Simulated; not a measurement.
# Ba3P2Na3, PBE: a self-consistent calculation at fixed positions

Program: an electronic-structure code (development build), plane waves with its own PAW datasets. The cell is a crystal's, with a point defect. It was generated, and needn't be a real material.

## Input

Lengths are in Å, energies in eV and positions fractional. Keys for the starting density, mixing and convergence are left out.

```yaml
crystal:
  lattice:
    - [3.593765, 6.513756, -0.268712]
    - [-4.241424, 6.887682, -0.073233]
    - [-0.11512, -0.116265, 4.5732]
  atoms:
    - { symbol: Ba, position: [0.584423, 0.436049, 0.499566] }
    - { symbol: Ba, position: [0.385817, 0.004976, 0.531542] }
    - { symbol: Ba, position: [0.966696, 0.589919, 0.501428] }
    - { symbol: P, position: [0.338723, 0.335795, 0.980621] }
    - { symbol: P, position: [0.678928, 0.668318, 0.006775] }
    - { symbol: Na, position: [0.266359, 0.769962, 0.979187] }
    - { symbol: Na, position: [0.783372, 0.012655, 0.963918] }
    - { symbol: Na, position: [0.026814, 0.241894, 0.946623] }
kpoints:
  mp_grid: { grid: [3, 3, 4], shift: [0.0, 0.0, 0.0] }
magnetization:
  spin_polarized: false
scf:
  occupations: { method: fermi_dirac }
  lower_state_search: "off"
hamiltonian:
  pseudopotentials: { kind: paw }
  xc: pbe
basis:
  ecutwfc: 420
```

## Result

- Free energy: -23822.4989 eV per cell, -2977.8124 eV per atom (its zero depends on the PAW datasets)
- Energy extrapolated to zero smearing: -23822.4369 eV per cell
- Valence electrons: 67
- k-points at the start of the run: 19
- Spin: not polarised

Electrons near each atom are the smooth valence density's integral over a sphere (radii in Å: Ba 1.40, P 1.39, Na 1.40). The spheres may overlap, only waves up to 11 Å⁻¹ are summed, and the values aren't ionic charges.

| Atom | Electrons |
|---|---|
| Ba 1 | 7.41 |
| Ba 2 | 7.40 |
| Ba 3 | 7.45 |
| P 4 | 4.36 |
| P 5 | 4.49 |
| Na 6 | 8.39 |
| Na 7 | 8.30 |
| Na 8 | 8.41 |

Long-wave Fourier components of the smooth valence density, as its integral over the cell times exp(-iG·r), in electrons:

| h k l | d, Å | Re | Im |
|---|---|---|---|
| 0 1 0 | 7.040 | -0.70 | 0.21 |
| 1 1 0 | 6.670 | -0.53 | -5.04 |
| 1 0 0 | 6.463 | 0.11 | -0.88 |
| 0 0 1 | 4.564 | 11.4 | 6.70 |
| 1 2 0 | 4.037 | -1.83 | 4.95 |
| 1 -1 0 | 3.900 | -2.97 | 2.90 |
| 1 1 -1 | 3.866 | 7.50 | 0.34 |
| 0 1 1 | 3.865 | 11.3 | 1.93 |
| 1 0 -1 | 3.860 | 6.92 | -3.32 |
| 0 1 -1 | 3.795 | 7.30 | -3.41 |
| 2 1 0 | 3.710 | -12.6 | -2.63 |
| 1 1 1 | 3.674 | 9.77 | 0.67 |
| 1 0 1 | 3.609 | 8.34 | 0.31 |
| 0 2 0 | 3.520 | 0.04 | -1.18 |

This state isn't known to be the ground state.
